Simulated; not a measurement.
# GaS4, a composed functional: a self-consistent calculation at fixed positions

Program: an electronic-structure code (development build), plane waves with its own PAW datasets. The system is an isolated atom, molecule or cluster in a periodic box.

## Input

Lengths are in Å, energies in eV and positions fractional. Keys for the starting density, mixing and convergence are left out.

```yaml
crystal:
  lattice:
    - [15.229231, 0.0, 0.0]
    - [0.0, 14.888824, 0.0]
    - [0.0, 0.0, 15.460715]
  atoms:
    - { symbol: Ga, position: [0.486865188, 0.53642565, 0.510555388] }
    - { symbol: S, position: [0.44304737, 0.577885595, 0.387591282] }
    - { symbol: S, position: [0.393482669, 0.574995578, 0.612408718] }
    - { symbol: S, position: [0.606517331, 0.597521049, 0.536585503] }
    - { symbol: S, position: [0.508465267, 0.402478951, 0.50519734] }
kpoints:
  mp_grid: { grid: [1, 1, 1], shift: [0.0, 0.0, 0.0] }
magnetization:
  spin_polarized: false
scf:
  occupations: { method: gaussian, width: 0.0404 }
  lower_state_search: "off"
hamiltonian:
  pseudopotentials: { kind: paw }
  xc: { exchange: { rpbe: 0.87, b88: 0.13 }, correlation: pbe }
total_charge: 1
basis:
  ecutwfc: 420
```

## Result

- Free energy: -7397.2817 eV per cell, -1479.4563 eV per atom (its zero depends on the PAW datasets)
- Energy extrapolated to zero smearing: -7397.2785 eV per cell
- Valence electrons: 36
- k-points at the start of the run: 1
- Spin: not polarised

Electrons near each atom are the smooth valence density's integral over a sphere (radii in Å: Ga 1.40, S 1.32). The spheres may overlap, only waves up to 11 Å⁻¹ are summed, and the values aren't ionic charges.

| Atom | Electrons |
|---|---|
| Ga 1 | 13.26 |
| S 2 | 4.96 |
| S 3 | 4.89 |
| S 4 | 4.99 |
| S 5 | 5.05 |

Long-wave Fourier components of the smooth valence density, as its integral over the cell times exp(-iG·r), in electrons:

| h k l | d, Å | Re | Im |
|---|---|---|---|
| 0 0 1 | 15.461 | -32.2 | 2.29 |
| 1 0 0 | 15.229 | -32.2 | -2.70 |
| 0 1 0 | 14.889 | -31.4 | 8.03 |
| 1 0 1 | 10.850 | 29.3 | 0.03 |
| 1 0 -1 | 10.850 | 28.8 | 2.89 |
| 0 1 1 | 10.725 | 27.4 | -8.52 |
| 0 1 -1 | 10.725 | 28.9 | -4.56 |
| 1 1 0 | 10.646 | 29.1 | -3.78 |
| 1 -1 0 | 10.646 | 27.3 | 9.12 |
| 1 1 1 | 8.768 | -25.8 | 4.90 |
| 1 1 -1 | 8.768 | -25.9 | 2.39 |
| 1 -1 1 | 8.768 | -25.8 | -5.57 |
| 1 -1 -1 | 8.768 | -24.5 | -8.09 |
| 0 0 2 | 7.730 | 23.2 | -4.18 |

This state isn't known to be the ground state.
